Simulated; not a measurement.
# Y4Ag4O4, r2SCAN with spin-orbit coupling: a self-consistent calculation at fixed positions

Program: an electronic-structure code (development build), plane waves with its own PAW datasets. The cell is a known structure type with other elements put in, then strained and with its atoms displaced. It was generated, and needn't be a real material.

## Input

Lengths are in Å, energies in eV and positions fractional. Keys for the starting density, mixing and convergence are left out.

```yaml
crystal:
  lattice:
    - [0.023194, -0.066461, 4.90961]
    - [4.935755, -5.063461, 2.547599]
    - [4.994764, 5.145664, -2.499586]
  atoms:
    - { symbol: "Y", position: [0.70112, 0.18575, 0.152532] }
    - { symbol: "Y", position: [0.030936, 0.18738, 0.865801] }
    - { symbol: "Y", position: [0.860551, 0.83182, 0.859853] }
    - { symbol: "Y", position: [0.42274, 0.8318, 0.188306] }
    - { symbol: Ag, position: [0.095718, 0.526076, 0.239952] }
    - { symbol: Ag, position: [0.394944, 0.221989, 0.505159] }
    - { symbol: Ag, position: [0.479177, 0.481214, 0.828939] }
    - { symbol: Ag, position: [0.079187, 0.787637, 0.525633] }
    - { symbol: O, position: [0.257814, 0.83451, 0.787699] }
    - { symbol: O, position: [0.914762, 0.793056, 0.200103] }
    - { symbol: O, position: [0.284298, 0.175276, 0.192366] }
    - { symbol: O, position: [0.534708, 0.180507, 0.785633] }
kpoints:
  mp_grid: { grid: [4, 3, 3], shift: [0.5, 0.0, 0.0] }
magnetization:
  noncollinear: true
  spin_orbit: true
scf:
  occupations: { method: fermi_dirac }
hamiltonian:
  pseudopotentials: { kind: paw_fr }
  xc: r2scan
basis:
  ecutwfc: 500
```

## Result

- Free energy: -48080.7011 eV per cell, -4006.7251 eV per atom (its zero depends on the PAW datasets)
- Energy extrapolated to zero smearing: -48080.5904 eV per cell
- Valence electrons: 144
- k-points at the start of the run: 18
- Spin: spinor wavefunctions, with every site's spin moment under 0.01 μB

Electrons near each atom are the smooth valence density's integral over a sphere (radii in Å: Y 1.40, Ag 1.40, O 0.95). The spheres may overlap, only waves up to 11 Å⁻¹ are summed, and the values aren't ionic charges.

| Atom | Electrons |
|---|---|
| Y 1 | 8.89 |
| Y 2 | 8.92 |
| Y 3 | 8.93 |
| Y 4 | 8.83 |
| Ag 5 | 18.29 |
| Ag 6 | 18.11 |
| Ag 7 | 18.10 |
| Ag 8 | 18.26 |
| O 9 | 5.70 |
| O 10 | 5.72 |
| O 11 | 5.68 |
| O 12 | 5.69 |

Long-wave Fourier components of the smooth valence density, as its integral over the cell times exp(-iG·r), in electrons:

| h k l | d, Å | Re | Im |
|---|---|---|---|
| 0 0 1 | 7.154 | 2.03 | -0.40 |
| 0 1 0 | 7.036 | -1.88 | -0.20 |
| 0 1 -1 | 5.069 | -8.38 | -5.41 |
| 0 1 1 | 4.965 | -1.33 | 0.35 |
| 1 1 -1 | 4.466 | 5.14 | -48.1 |
| 1 1 0 | 4.417 | 3.86 | 39.6 |
| 1 0 -1 | 4.383 | 0.73 | 34.7 |
| 1 0 0 | 4.371 | 0.04 | -26.3 |
| 0 0 2 | 3.577 | -18.5 | 5.02 |
| 0 2 0 | 3.518 | -25.5 | 1.22 |
| 1 1 -2 | 3.369 | -1.02 | -5.01 |
| 1 2 -1 | 3.359 | 5.73 | -5.44 |
| 1 2 0 | 3.323 | -5.15 | 7.67 |
| 1 0 -2 | 3.317 | 3.79 | 3.29 |

This state isn't known to be the ground state.
